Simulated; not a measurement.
# Ir2Si2Tm, PBE: a self-consistent calculation at fixed positions

Program: an electronic-structure code (development build), plane waves with its own PAW datasets. The cell is a known structure type with other elements put in, at an estimated volume. It was generated, and needn't be a real material.

## Input

Lengths are in Å, energies in eV and positions fractional. Keys for the starting density, mixing and convergence are left out.

```yaml
crystal:
  lattice:
    - [0.0, 3.981699, 0.0]
    - [3.981699, 0.0, 0.0]
    - [1.99085, 1.99085, -4.840298]
  atoms:
    - { symbol: Ir, position: [0.75, 0.25, 0.5] }
    - { symbol: Ir, position: [0.25, 0.75, 0.5] }
    - { symbol: Si, position: [0.375, 0.375, 0.25] }
    - { symbol: Si, position: [0.625, 0.625, 0.75] }
    - { symbol: Tm, position: [0.0, 0.0, 0.0] }
kpoints:
  mp_grid: { grid: [5, 5, 4], shift: [0.0, 0.0, 0.5] }
magnetization:
  spin_polarized: false
scf:
  occupations: { method: methfessel_paxton, width: 0.0133 }
  lower_state_search: "off"
hamiltonian:
  pseudopotentials: { kind: paw }
  xc: pbe
basis:
  ecutwfc: 420
```

## Result

- Free energy: -38058.1161 eV per cell, -7611.6232 eV per atom (its zero depends on the PAW datasets)
- Energy extrapolated to zero smearing: -38058.1160 eV per cell
- Valence electrons: 65
- k-points at the start of the run: 30
- Spin: not polarised

Electrons near each atom are the smooth valence density's integral over a sphere (radii in Å: Ir 1.40, Si 1.40, Tm 1.40). The spheres may overlap, only waves up to 11 Å⁻¹ are summed, and the values aren't ionic charges.

| Atom | Electrons |
|---|---|
| Ir 1 | 16.51 |
| Ir 2 | 16.51 |
| Si 3 | 4.39 |
| Si 4 | 4.39 |
| Tm 5 | 20.94 |

Long-wave Fourier components of the smooth valence density, as its integral over the cell times exp(-iG·r), in electrons:

| h k l | d, Å | Re | Im |
|---|---|---|---|
| 0 0 1 | 4.840 | -7.97 | 0.00 |
| 0 1 0 | 3.682 | 15.1 | 0.00 |
| 1 0 0 | 3.682 | 15.1 | 0.00 |
| 0 1 1 | 3.682 | 15.1 | 0.00 |
| 1 0 1 | 3.682 | 15.1 | 0.00 |
| 1 1 1 | 2.816 | -1.71 | 0.00 |
| 1 -1 0 | 2.816 | -1.72 | 0.00 |
| 0 1 2 | 2.507 | 14.9 | 0.00 |
| 0 1 -1 | 2.507 | 14.9 | 0.00 |
| 1 0 2 | 2.507 | 14.9 | 0.00 |
| 1 0 -1 | 2.507 | 14.9 | 0.00 |
| 1 1 0 | 2.434 | 29.3 | 0.00 |
| 1 1 2 | 2.434 | 29.3 | 0.00 |
| 1 -1 1 | 2.434 | 29.3 | 0.00 |

This state isn't known to be the ground state.
